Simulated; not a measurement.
# P2Cu2Th, PBE: a self-consistent calculation at fixed positions

Program: an electronic-structure code (development build), plane waves with its own PAW datasets. The cell is strained, with displaced atoms. It was generated, and needn't be a real material.

## Input

Lengths are in Å, energies in eV and positions fractional. Keys for the starting density, mixing and convergence are left out.

```yaml
crystal:
  lattice:
    - [2.007295, 3.47747, 0.000193]
    - [-2.007713, 3.477711, -0.001458]
    - [0.00265, -0.001173, 6.448238]
  atoms:
    - { symbol: P, position: [0.289085, 0.295712, 0.284541] }
    - { symbol: P, position: [0.704905, 0.66378, 0.750434] }
    - { symbol: Cu, position: [0.344298, 0.333029, 0.61358] }
    - { symbol: Cu, position: [0.680729, 0.674578, 0.356597] }
    - { symbol: Th, position: [0.007009, 0.014468, 0.012007] }
kpoints:
  mp_grid: { grid: [5, 5, 3], shift: [0.0, 0.0, 0.0] }
magnetization:
  spin_polarized: false
scf:
  occupations: { method: fermi_dirac }
  lower_state_search: "off"
hamiltonian:
  pseudopotentials: { kind: paw }
  xc: pbe
basis:
  ecutwfc: 420
```

## Result

- Free energy: -27998.5885 eV per cell, -5599.7177 eV per atom (its zero depends on the PAW datasets)
- Energy extrapolated to zero smearing: -27998.5840 eV per cell
- Valence electrons: 60
- k-points at the start of the run: 38
- Spin: not polarised

Electrons near each atom are the smooth valence density's integral over a sphere (radii in Å: P 1.39, Cu 1.40, Th 1.40). The spheres may overlap, only waves up to 11 Å⁻¹ are summed, and the values aren't ionic charges.

| Atom | Electrons |
|---|---|
| P 1 | 5.16 |
| P 2 | 4.78 |
| Cu 3 | 18.73 |
| Cu 4 | 18.82 |
| Th 5 | 8.63 |

Long-wave Fourier components of the smooth valence density, as its integral over the cell times exp(-iG·r), in electrons:

| h k l | d, Å | Re | Im |
|---|---|---|---|
| 0 0 1 | 6.448 | -16.2 | -2.89 |
| 1 1 0 | 3.478 | -15.1 | 0.41 |
| 0 1 0 | 3.477 | -11.7 | -0.39 |
| 1 0 0 | 3.477 | -11.4 | 0.93 |
| 0 0 2 | 3.224 | -0.98 | -0.02 |
| 0 1 -1 | 3.062 | -1.43 | 1.86 |
| 1 1 -1 | 3.061 | 30.1 | -6.47 |
| 1 0 1 | 3.061 | 28.8 | 0.31 |
| 1 1 1 | 3.060 | -0.79 | -0.68 |
| 1 0 -1 | 3.060 | -0.69 | 2.10 |
| 0 1 1 | 3.060 | 28.8 | 1.27 |
| 0 1 -2 | 2.365 | 25.0 | -4.53 |
| 1 0 2 | 2.365 | -18.9 | -2.92 |
| 1 1 -2 | 2.365 | -16.6 | 6.69 |

This state isn't known to be the ground state.
